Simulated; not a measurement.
# Cs, r2SCAN: a self-consistent calculation at fixed positions

Program: an electronic-structure code (development build), plane waves with its own PAW datasets. The system is an isolated atom, molecule or cluster in a periodic box.

## Input

Lengths are in Å, energies in eV and positions fractional. Keys for the starting density, mixing and convergence are left out.

```yaml
crystal:
  lattice:
    - [8.775843, 0.0, 0.0]
    - [0.0, 8.775843, 0.0]
    - [0.0, 0.0, 8.775843]
  atoms:
    - { symbol: Cs, position: [0.5, 0.5, 0.5], spin: 2.0 }
kpoints:
  mp_grid: { grid: [1, 1, 1], shift: [0.0, 0.0, 0.0] }
magnetization:
  spin_polarized: true
scf:
  occupations: { method: fermi_dirac, width: 0.0575 }
hamiltonian:
  pseudopotentials: { kind: paw }
  xc: r2scan
basis:
  ecutwfc: 500
total_charge: 1
```

## Result

- Free energy: -5684.2354 eV per cell, -5684.2354 eV per atom (its zero depends on the PAW datasets)
- Energy extrapolated to zero smearing: -5684.2354 eV per cell
- Valence electrons: 8
- k-points at the start of the run: 1
- Spin: collinear, with every site's spin moment under 0.01 μB

Electrons near each atom are the smooth valence density's integral over a sphere (radii in Å: Cs 1.40). The spheres may overlap, only waves up to 11 Å⁻¹ are summed, and the values aren't ionic charges.

| Atom | Electrons |
|---|---|
| Cs 1 | 6.65 |

Long-wave Fourier components of the smooth valence density, as its integral over the cell times exp(-iG·r), in electrons:

| h k l | d, Å | Re | Im |
|---|---|---|---|
| 0 0 1 | 8.776 | -7.18 | 0.00 |
| 0 1 0 | 8.776 | -7.18 | 0.00 |
| 1 0 0 | 8.776 | -7.18 | 0.00 |
| 0 1 1 | 6.205 | 6.44 | 0.00 |
| 0 1 -1 | 6.205 | 6.44 | 0.00 |
| 1 0 1 | 6.205 | 6.44 | 0.00 |
| 1 0 -1 | 6.205 | 6.44 | 0.00 |
| 1 1 0 | 6.205 | 6.44 | 0.00 |
| 1 -1 0 | 6.205 | 6.44 | 0.00 |
| 1 1 1 | 5.067 | -5.77 | 0.00 |
| 1 1 -1 | 5.067 | -5.77 | 0.00 |
| 1 -1 1 | 5.067 | -5.77 | 0.00 |
| 1 -1 -1 | 5.067 | -5.77 | 0.00 |
| 0 0 2 | 4.388 | 5.16 | 0.00 |

This state isn't known to be the ground state.
